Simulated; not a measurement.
# Fe4P2O10, PBE +U: a self-consistent calculation at fixed positions

Program: an electronic-structure code (development build), plane waves with its own PAW datasets. The cell matches entry 1545075 of the Crystallography Open Database, at 1.026 times its volume per atom.

## Input

Lengths are in Å, energies in eV and positions fractional. Keys for the starting density, mixing and convergence are left out.

```yaml
crystal:
  lattice:
    - [-2.70190965, 2.70190965, 6.30659089]
    - [2.70190965, -2.70190965, 6.30659089]
    - [2.70190965, 2.70190965, -6.30659089]
  atoms:
    - { symbol: Fe, position: [0.5, 0.5, 0.0] }
    - { symbol: Fe, position: [0.5, 0.0, 0.0] }
    - { symbol: Fe, position: [0.0, 0.5, 0.5] }
    - { symbol: Fe, position: [0.5, 0.5, 0.5] }
    - { symbol: P, position: [0.875, 0.125, 0.75] }
    - { symbol: P, position: [0.125, 0.875, 0.25] }
    - { symbol: O, position: [0.2947, 0.808, 0.4867] }
    - { symbol: O, position: [0.808, 0.8213, 0.5133] }
    - { symbol: O, position: [0.8213, 0.808, 0.0133] }
    - { symbol: O, position: [0.808, 0.2947, 0.9867] }
    - { symbol: O, position: [0.7053, 0.192, 0.5133] }
    - { symbol: O, position: [0.192, 0.7053, 0.0133] }
    - { symbol: O, position: [0.1787, 0.192, 0.9867] }
    - { symbol: O, position: [0.192, 0.1787, 0.4867] }
    - { symbol: O, position: [0.625, 0.375, 0.25] }
    - { symbol: O, position: [0.375, 0.625, 0.75] }
kpoints:
  mp_grid: { grid: [4, 4, 5], shift: [0.5, 0.5, 0.0] }
magnetization:
  spin_polarized: true
scf:
  occupations: { method: fermi_dirac, width: 0.015 }
hamiltonian:
  pseudopotentials: { kind: paw }
  xc: pbe
  hubbard:
    projectors: all-electron-ortho-atomic
    sites: [{ species: Fe, l: d, u: 3.99, j: 1.0 }]
basis:
  ecutwfc: 420
```

## Result

- Free energy: -25104.8972 eV per cell, -1569.0561 eV per atom (its zero depends on the PAW datasets)
- Energy extrapolated to zero smearing: -25104.8968 eV per cell
- Valence electrons: 134
- k-points at the start of the run: 40 (the crystal's symmetry wasn't imposed)
- Spin: collinear
- Total spin moment of the cell: about 0.0 μB

Electrons near each atom are the smooth valence density's integral over a sphere (radii in Å: Fe 1.40, P 1.39, O 0.95). The spheres may overlap, only waves up to 11 Å⁻¹ are summed, and the values aren't ionic charges. The spin moments are the program's own, from other spheres that don't overlap.

| Atom | Electrons | Spin moment, μB |
|---|---|---|
| Fe 1 | 15.45 | -3.71 |
| Fe 2 | 15.45 | 3.71 |
| Fe 3 | 15.45 | -3.72 |
| Fe 4 | 15.45 | 3.71 |
| P 5 | 9.84 | 0.00 |
| P 6 | 9.84 | 0.00 |
| O 7 | 5.94 | 0.07 |
| O 8 | 5.94 | -0.07 |
| O 9 | 5.94 | 0.07 |
| O 10 | 5.94 | -0.07 |
| O 11 | 5.94 | 0.07 |
| O 12 | 5.94 | -0.07 |
| O 13 | 5.94 | 0.07 |
| O 14 | 5.94 | -0.07 |
| O 15 | 5.68 | 0.00 |
| O 16 | 5.68 | 0.00 |

Long-wave Fourier components of the smooth valence density, as its integral over the cell times exp(-iG·r), in electrons:

| h k l | d, Å | Re | Im |
|---|---|---|---|
| 0 1 0 | 4.967 | -21.2 | 0.00 |
| 0 1 -1 | 4.967 | 21.2 | 0.00 |
| 1 0 0 | 4.967 | -21.2 | 0.00 |
| 1 0 -1 | 4.967 | -21.2 | 0.00 |
| 2 1 -2 | 3.318 | -35.5 | 0.00 |
| 1 2 -2 | 3.318 | -35.5 | 0.00 |
| 1 2 -1 | 3.318 | -35.5 | 0.00 |
| 2 1 -1 | 3.318 | 35.5 | 0.00 |
| 2 0 -1 | 3.268 | 15.2 | 0.00 |
| 0 2 -1 | 3.268 | -15.2 | 0.00 |
| 1 1 0 | 3.268 | 15.2 | 0.00 |
| 1 1 -2 | 3.268 | -15.2 | 0.00 |
| 2 2 -2 | 3.153 | 37.5 | 0.00 |
| 1 -1 1 | 2.702 | -11.0 | 0.00 |

This state isn't known to be the ground state.
